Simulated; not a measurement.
# Ge4Fe4, r2SCAN: a self-consistent calculation at fixed positions

Program: an electronic-structure code (development build), plane waves with its own PAW datasets. The cell is strained, with displaced atoms. It was generated, and needn't be a real material.

## Input

Lengths are in Å, energies in eV and positions fractional. Keys for the starting density, mixing and convergence are left out.

```yaml
crystal:
  lattice:
    - [4.592635, 0.002024, -0.006931]
    - [0.002024, 4.682037, -0.041498]
    - [-0.006931, -0.041498, 4.581928]
  atoms:
    - { symbol: Ge, position: [0.804893, 0.830053, 0.827798] }
    - { symbol: Ge, position: [0.68094, 0.155164, 0.303006] }
    - { symbol: Ge, position: [0.33618, 0.658744, 0.150208] }
    - { symbol: Ge, position: [0.141727, 0.318132, 0.636767] }
    - { symbol: Fe, position: [0.125118, 0.147805, 0.138314] }
    - { symbol: Fe, position: [0.367336, 0.862708, 0.636402] }
    - { symbol: Fe, position: [0.644704, 0.366091, 0.881778] }
    - { symbol: Fe, position: [0.854418, 0.606791, 0.371447] }
kpoints:
  mp_grid: { grid: [4, 4, 4], shift: [0.5, 0.5, 0.0] }
magnetization:
  spin_polarized: false
scf:
  occupations: { method: fermi_dirac }
  lower_state_search: "off"
hamiltonian:
  pseudopotentials: { kind: paw }
  xc: r2scan
basis:
  ecutwfc: 500
```

## Result

- Free energy: -35152.5015 eV per cell, -4394.0627 eV per atom (its zero depends on the PAW datasets)
- Energy extrapolated to zero smearing: -35152.4168 eV per cell
- Valence electrons: 120
- k-points at the start of the run: 32
- Spin: not polarised

Electrons near each atom are the smooth valence density's integral over a sphere (radii in Å: Ge 1.40, Fe 1.40). The spheres may overlap, only waves up to 11 Å⁻¹ are summed, and the values aren't ionic charges.

| Atom | Electrons |
|---|---|
| Ge 1 | 13.50 |
| Ge 2 | 13.68 |
| Ge 3 | 13.38 |
| Ge 4 | 13.42 |
| Fe 5 | 16.27 |
| Fe 6 | 16.15 |
| Fe 7 | 16.32 |
| Fe 8 | 16.27 |

Long-wave Fourier components of the smooth valence density, as its integral over the cell times exp(-iG·r), in electrons:

| h k l | d, Å | Re | Im |
|---|---|---|---|
| 0 1 0 | 4.681 | -1.79 | -2.55 |
| 1 0 0 | 4.593 | 0.78 | 4.35 |
| 0 0 1 | 4.581 | 1.39 | -2.09 |
| 0 1 -1 | 3.304 | 4.85 | -8.24 |
| 1 1 0 | 3.280 | -1.07 | -13.7 |
| 1 -1 0 | 3.277 | -2.06 | -0.50 |
| 1 0 -1 | 3.248 | -3.86 | 9.17 |
| 0 1 1 | 3.245 | -4.65 | -4.14 |
| 1 0 1 | 3.239 | -4.04 | -4.63 |
| 1 1 -1 | 2.686 | 18.1 | 10.5 |
| 1 -1 1 | 2.679 | 15.3 | 5.13 |
| 1 -1 -1 | 2.652 | 13.5 | -4.93 |
| 1 1 1 | 2.648 | 21.6 | -3.16 |
| 0 2 0 | 2.341 | -19.3 | -1.52 |

This state isn't known to be the ground state.
